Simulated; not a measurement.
# Ba2H2Br2, PBE: a self-consistent calculation at fixed positions

Program: an electronic-structure code (development build), plane waves with its own PAW datasets. The cell is strained, with displaced atoms. It was generated, and needn't be a real material.

## Input

Lengths are in Å, energies in eV and positions fractional. Keys for the starting density, mixing and convergence are left out.

```yaml
crystal:
  lattice:
    - [4.518173, 0.011162, 0.006252]
    - [0.011162, 4.570548, 0.07887]
    - [0.010176, 0.128362, 7.416557]
  atoms:
    - { symbol: Ba, position: [0.992846, 0.514118, 0.180908] }
    - { symbol: Ba, position: [0.505338, 0.984171, 0.833199] }
    - { symbol: H, position: [0.973404, 0.010274, 0.008842] }
    - { symbol: H, position: [0.523199, 0.464075, 0.988307] }
    - { symbol: Br, position: [0.007829, 0.496694, 0.670945] }
    - { symbol: Br, position: [0.48682, 0.993449, 0.342622] }
kpoints:
  mp_grid: { grid: [4, 4, 3], shift: [0.0, 0.0, 0.5] }
magnetization:
  spin_polarized: false
scf:
  occupations: { method: fermi_dirac }
  lower_state_search: "off"
hamiltonian:
  pseudopotentials: { kind: paw }
  xc: pbe
basis:
  ecutwfc: 420
```

## Result

- Free energy: -17505.6695 eV per cell, -2917.6116 eV per atom (its zero depends on the PAW datasets)
- Energy extrapolated to zero smearing: -17505.6695 eV per cell
- Valence electrons: 36
- k-points at the start of the run: 26
- Spin: not polarised

Electrons near each atom are the smooth valence density's integral over a sphere (radii in Å: Ba 1.40, H 0.66, Br 1.40). The spheres may overlap, only waves up to 11 Å⁻¹ are summed, and the values aren't ionic charges.

| Atom | Electrons |
|---|---|
| Ba 1 | 7.34 |
| Ba 2 | 7.35 |
| H 3 | 0.66 |
| H 4 | 0.66 |
| Br 5 | 6.09 |
| Br 6 | 6.09 |

Long-wave Fourier components of the smooth valence density, as the integral over the cell of the density times exp(-iG·r), in electrons:

| h k l | d, Å | Re | Im |
|---|---|---|---|
| 0 0 1 | 7.413 | 3.18 | -0.02 |
| 0 1 0 | 4.569 | 0.02 | 0.92 |
| 1 0 0 | 4.518 | 0.00 | 0.13 |
| 0 1 1 | 3.951 | 0.32 | 1.63 |
| 1 0 1 | 3.863 | -0.15 | -1.01 |
| 1 0 -1 | 3.853 | -0.05 | 2.55 |
| 0 1 -1 | 3.831 | -0.09 | -1.37 |
| 0 0 2 | 3.707 | -7.32 | 0.83 |
| 1 1 0 | 3.220 | -12.5 | -0.24 |
| 1 -1 0 | 3.205 | -12.4 | -0.03 |
| 1 1 1 | 2.982 | 1.42 | 0.27 |
| 1 -1 -1 | 2.966 | 2.43 | -0.13 |
| 0 1 2 | 2.928 | 0.70 | 9.37 |
| 1 1 -1 | 2.926 | 1.43 | 0.24 |

This state isn't known to be the ground state.
